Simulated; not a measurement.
# TbIrO6Ba2, PBE: a self-consistent calculation at fixed positions

Program: an electronic-structure code (development build), plane waves with its own PAW datasets. The cell matches entry 1529057 of the Crystallography Open Database, at 1.024 times its volume per atom.

## Input

Lengths are in Å, energies in eV and positions fractional. Keys for the starting density, mixing and convergence are left out.

```yaml
crystal:
  lattice:
    - [0.0, 4.2261631, 4.2261631]
    - [4.2261631, 0.0, 4.2261631]
    - [4.2261631, 4.2261631, 0.0]
  atoms:
    - { symbol: Tb, position: [0.5, 0.5, 0.5], spin: 6.62 }
    - { symbol: Ir, position: [0.0, 0.0, 0.0], spin: -1.16 }
    - { symbol: O, position: [0.765, 0.235, 0.235], spin: 0.6 }
    - { symbol: O, position: [0.235, 0.765, 0.235], spin: 0.6 }
    - { symbol: O, position: [0.235, 0.765, 0.765], spin: 0.6 }
    - { symbol: O, position: [0.765, 0.235, 0.765], spin: 0.6 }
    - { symbol: O, position: [0.235, 0.235, 0.765], spin: 0.6 }
    - { symbol: O, position: [0.765, 0.765, 0.235], spin: 0.6 }
    - { symbol: Ba, position: [0.25, 0.25, 0.25], spin: 0.6 }
    - { symbol: Ba, position: [0.75, 0.75, 0.75], spin: 0.6 }
kpoints:
  mp_grid: { grid: [4, 4, 4], shift: [0.0, 0.0, 0.0] }
magnetization:
  spin_polarized: true
scf:
  occupations: { method: gaussian, width: 0.0189 }
  lower_state_search: "off"
hamiltonian:
  pseudopotentials: { kind: paw }
  xc: pbe
basis:
  ecutwfc: 420
```

## Result

- Free energy: -37191.6235 eV per cell, -3719.1623 eV per atom (its zero depends on the PAW datasets)
- Valence electrons: 92
- Spin: collinear
- Total spin moment of the cell: about 6.4 μB

Electrons near each atom are the smooth valence density's integral over a sphere (radii in Å: Tb 1.40, Ir 1.40, O 0.95, Ba 1.40). The spheres may overlap, only waves up to 11 Å⁻¹ are summed, and the values aren't ionic charges. The spin moments are the program's own, from other spheres that don't overlap.

| Atom | Electrons | Spin moment, μB |
|---|---|---|
| Tb 1 | 16.95 | 6.02 |
| Ir 2 | 16.54 | 0.02 |
| O 3 | 5.67 | 0.04 |
| O 4 | 5.67 | 0.04 |
| O 5 | 5.67 | 0.04 |
| O 6 | 5.67 | 0.04 |
| O 7 | 5.67 | 0.04 |
| O 8 | 5.67 | 0.04 |
| Ba 9 | 7.36 | 0.00 |
| Ba 10 | 7.36 | 0.00 |

Long-wave Fourier components of the smooth valence density, as its integral over the cell times exp(-iG·r), in electrons:

| h k l | d, Å | Re | Im |
|---|---|---|---|
| 0 0 1 | 4.880 | 1.36 | 0.00 |
| 0 1 0 | 4.880 | 1.36 | 0.00 |
| 1 0 0 | 4.880 | 1.36 | 0.00 |
| 1 1 1 | 4.880 | 1.36 | 0.00 |
| 0 1 1 | 4.226 | 26.3 | 0.00 |
| 1 0 1 | 4.226 | 26.3 | 0.00 |
| 1 1 0 | 4.226 | 26.3 | 0.00 |
| 0 1 -1 | 2.988 | 19.2 | 0.00 |
| 1 0 -1 | 2.988 | 19.2 | 0.00 |
| 1 1 2 | 2.988 | 19.2 | 0.00 |
| 1 2 1 | 2.988 | 19.2 | 0.00 |
| 1 -1 0 | 2.988 | 19.2 | 0.00 |
| 2 1 1 | 2.988 | 19.2 | 0.00 |
| 0 1 2 | 2.549 | -2.52 | 0.00 |

This state isn't known to be the ground state. An open f shell has many self-consistent states, and a run often ends in a higher one.
